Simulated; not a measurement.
# Pd4F8, PBE: a self-consistent calculation at fixed positions

Program: an electronic-structure code (development build), plane waves with its own PAW datasets. The cell is strained, with displaced atoms. It was generated, and needn't be a real material.

## Input

Lengths are in Å, energies in eV and positions fractional. Keys for the starting density, mixing and convergence are left out.

```yaml
crystal:
  lattice:
    - [5.359167, -0.006316, 0.059496]
    - [-0.006316, 5.379753, 0.008111]
    - [0.059496, 0.008111, 5.347272]
  atoms:
    - { symbol: Pd, position: [0.982823, 0.986882, 0.004972] }
    - { symbol: Pd, position: [0.490704, 0.011269, 0.508878] }
    - { symbol: Pd, position: [0.497442, 0.48407, 0.983572] }
    - { symbol: Pd, position: [0.011165, 0.498857, 0.484699] }
    - { symbol: F, position: [0.346402, 0.344038, 0.362664] }
    - { symbol: F, position: [0.166977, 0.659626, 0.863252] }
    - { symbol: F, position: [0.842123, 0.153138, 0.652463] }
    - { symbol: F, position: [0.655501, 0.850363, 0.167127] }
    - { symbol: F, position: [0.659359, 0.671923, 0.649334] }
    - { symbol: F, position: [0.863693, 0.331196, 0.158035] }
    - { symbol: F, position: [0.158951, 0.854758, 0.325181] }
    - { symbol: F, position: [0.374517, 0.145266, 0.841183] }
kpoints:
  mp_grid: { grid: [4, 4, 4], shift: [0.0, 0.0, 0.0] }
magnetization:
  spin_polarized: false
scf:
  occupations: { method: fermi_dirac }
  lower_state_search: "off"
hamiltonian:
  pseudopotentials: { kind: paw }
  xc: pbe
basis:
  ecutwfc: 420
```

## Result

- Free energy: -34348.3338 eV per cell, -2862.3612 eV per atom (its zero depends on the PAW datasets)
- Energy extrapolated to zero smearing: -34348.1972 eV per cell
- Valence electrons: 128
- k-points at the start of the run: 36
- Spin: not polarised

Electrons near each atom are the smooth valence density's integral over a sphere (radii in Å: Pd 1.40, F 0.96). The spheres may overlap, only waves up to 11 Å⁻¹ are summed, and the values aren't ionic charges.

| Atom | Electrons |
|---|---|
| Pd 1 | 17.04 |
| Pd 2 | 17.10 |
| Pd 3 | 16.93 |
| Pd 4 | 16.94 |
| F 5 | 6.66 |
| F 6 | 6.64 |
| F 7 | 6.64 |
| F 8 | 6.65 |
| F 9 | 6.63 |
| F 10 | 6.65 |
| F 11 | 6.65 |
| F 12 | 6.68 |

Long-wave Fourier components of the smooth valence density, as the integral over the cell of the density times exp(-iG·r), in electrons:

| h k l | d, Å | Re | Im |
|---|---|---|---|
| 0 1 0 | 5.380 | 2.08 | -1.38 |
| 1 0 0 | 5.358 | -0.93 | -0.37 |
| 0 0 1 | 5.346 | -0.20 | -0.37 |
| 1 0 1 | 3.827 | 0.12 | -3.92 |
| 1 -1 0 | 3.801 | -1.22 | 0.03 |
| 0 1 1 | 3.798 | 0.69 | 1.93 |
| 1 1 0 | 3.792 | -0.54 | 5.71 |
| 0 1 -1 | 3.786 | -0.08 | 1.82 |
| 1 0 -1 | 3.743 | 1.66 | 7.44 |
| 1 1 1 | 3.119 | 39.9 | 4.05 |
| 1 -1 1 | 3.118 | 37.9 | 0.40 |
| 1 -1 -1 | 3.078 | 35.8 | -1.30 |
| 1 1 -1 | 3.067 | 41.8 | 2.30 |
| 0 2 0 | 2.690 | 26.3 | 2.78 |

This state isn't known to be the ground state.
